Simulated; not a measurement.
# Ca4Ag4, PBE: a self-consistent calculation at fixed positions

Program: an electronic-structure code (development build), plane waves with its own PAW datasets. The cell is strained, with displaced atoms. It was generated, and needn't be a real material.

## Input

Lengths are in Å, energies in eV and positions fractional. Keys for the starting density, mixing and convergence are left out.

```yaml
crystal:
  lattice:
    - [4.025439, 0.000361, 4.633054]
    - [2.010979, -5.725065, 0.001073]
    - [4.056876, 0.013239, -4.660465]
  atoms:
    - { symbol: Ca, position: [0.209488, 0.727031, 0.948665] }
    - { symbol: Ca, position: [0.728962, 0.723787, 0.47108] }
    - { symbol: Ca, position: [0.342059, 0.242056, 0.536179] }
    - { symbol: Ca, position: [0.773103, 0.310207, 0.0559] }
    - { symbol: Ag, position: [0.35794, 0.127324, 0.114506] }
    - { symbol: Ag, position: [0.832604, 0.14009, 0.567168] }
    - { symbol: Ag, position: [0.170281, 0.866813, 0.427931] }
    - { symbol: Ag, position: [0.65866, 0.881209, 0.905708] }
kpoints:
  mp_grid: { grid: [3, 3, 3], shift: [0.5, 0.5, 0.5] }
magnetization:
  spin_polarized: false
scf:
  occupations: { method: fermi_dirac }
  lower_state_search: "off"
hamiltonian:
  pseudopotentials: { kind: paw }
  xc: pbe
basis:
  ecutwfc: 420
```

## Result

- Free energy: -37631.7830 eV per cell, -4703.9729 eV per atom (its zero depends on the PAW datasets)
- Energy extrapolated to zero smearing: -37631.7092 eV per cell
- Valence electrons: 116
- k-points at the start of the run: 14
- Spin: not polarised

Electrons near each atom are the smooth valence density's integral over a sphere (radii in Å: Ca 1.40, Ag 1.40). The spheres may overlap, only waves up to 11 Å⁻¹ are summed, and the values aren't ionic charges.

| Atom | Electrons |
|---|---|
| Ca 1 | 8.38 |
| Ca 2 | 8.42 |
| Ca 3 | 8.47 |
| Ca 4 | 8.38 |
| Ag 5 | 18.12 |
| Ag 6 | 18.13 |
| Ag 7 | 18.12 |
| Ag 8 | 18.12 |

Long-wave Fourier components of the smooth valence density, as the integral over the cell of the density times exp(-iG·r), in electrons:

| h k l | d, Å | Re | Im |
|---|---|---|---|
| 0 0 1 | 5.918 | -4.52 | -2.04 |
| 1 0 0 | 5.876 | -5.64 | 2.33 |
| 0 1 0 | 5.728 | 41.1 | -0.74 |
| 0 1 1 | 4.765 | -8.75 | 1.09 |
| 1 1 0 | 4.754 | -0.36 | 2.29 |
| 1 0 -1 | 4.647 | -1.18 | -0.52 |
| 1 0 1 | 3.815 | -37.9 | 1.64 |
| 1 1 1 | 3.807 | -34.1 | 1.89 |
| 0 1 -1 | 3.676 | 1.43 | 1.67 |
| 1 -1 0 | 3.660 | -6.59 | -6.42 |
| 1 1 -1 | 3.614 | -16.9 | -0.43 |
| 1 -1 -1 | 3.604 | 16.8 | 2.41 |
| 0 0 2 | 2.959 | 41.0 | -1.02 |
| 0 1 2 | 2.953 | -29.8 | 2.82 |

This state isn't known to be the ground state.
